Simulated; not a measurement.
# In2Cl6Br, a composed functional: a self-consistent calculation at fixed positions

Program: an electronic-structure code (development build), plane waves with its own PAW datasets. The cell is a crystal's, with a point defect. It was generated, and needn't be a real material.

## Input

Lengths are in Å, energies in eV and positions fractional. Keys for the starting density, mixing and convergence are left out.

```yaml
crystal:
  lattice:
    - [3.399234, 5.60319, -0.063631]
    - [3.36041, -5.580731, 0.173156]
    - [2.113032, 0.133985, -6.048435]
  atoms:
    - { symbol: In, position: [0.16052, 0.828624, 0.497562] }
    - { symbol: In, position: [0.827934, 0.168036, 0.499356] }
    - { symbol: Cl, position: [0.568659, 0.915339, 0.259543] }
    - { symbol: Cl, position: [0.06287, 0.413205, 0.740663] }
    - { symbol: Cl, position: [0.423525, 0.074291, 0.729022] }
    - { symbol: Cl, position: [0.928295, 0.576603, 0.263742] }
    - { symbol: Cl, position: [0.772714, 0.77189, 0.747233] }
    - { symbol: Cl, position: [0.21539, 0.224354, 0.247137] }
    - { symbol: Br, position: [0.634278, 0.616255, 0.13741] }
kpoints:
  mp_grid: { grid: [2, 2, 2], shift: [0, 0, 0] }
magnetization:
  spin_polarized: false
scf:
  occupations: { method: methfessel_paxton, width: 0.0598 }
hamiltonian:
  pseudopotentials: { kind: paw }
  xc: { exchange: pbe, correlation: pbe, exx: { coeff: 0.433 } }
basis:
  ecutwfc: 420
```

## Result

The hybrid ran on the mesh above. Its free energy and density were then corrected to a 3×3×3 mesh, by adding the change that a PBE run showed between the two meshes.

- Free energy: -20481.5898 eV per cell, -2275.7322 eV per atom (its zero depends on the PAW datasets)
- Valence electrons: 75
- k-points at the start of the run: 8
- Spin: not polarised

Electrons near each atom are the smooth valence density's integral over a sphere (radii in Å: In 1.40, Cl 1.28, Br 1.40). The spheres may overlap, only waves up to 11 Å⁻¹ are summed, and the values aren't ionic charges.

| Atom | Electrons |
|---|---|
| In 1 | 11.23 |
| In 2 | 11.22 |
| Cl 3 | 6.31 |
| Cl 4 | 6.22 |
| Cl 5 | 6.23 |
| Cl 6 | 6.29 |
| Cl 7 | 6.28 |
| Cl 8 | 6.25 |
| Br 9 | 6.30 |

Long-wave Fourier components of the smooth valence density, as its integral over the cell times exp(-iG·r), in electrons:

| h k l | d, Å | Re | Im |
|---|---|---|---|
| 0 0 1 | 6.078 | -20.1 | -4.44 |
| 1 -1 0 | 5.588 | -7.39 | -0.50 |
| 0 1 0 | 5.582 | 7.99 | 3.61 |
| 1 0 0 | 5.548 | 9.21 | 4.43 |
| 1 0 1 | 4.868 | -10.7 | 4.30 |
| 0 1 1 | 4.753 | -9.81 | 4.58 |
| 1 -1 1 | 4.203 | 13.3 | -3.07 |
| 1 -1 -1 | 4.030 | 13.0 | 3.44 |
| 0 1 -1 | 3.675 | -12.1 | -0.69 |
| 1 0 -1 | 3.606 | -10.7 | -0.25 |
| 1 1 1 | 3.298 | -19.3 | -3.15 |
| 1 -2 0 | 3.232 | -17.5 | -2.13 |
| 2 -1 0 | 3.212 | -16.2 | 1.82 |
| 1 1 0 | 3.209 | -6.74 | -3.62 |

This state isn't known to be the ground state.
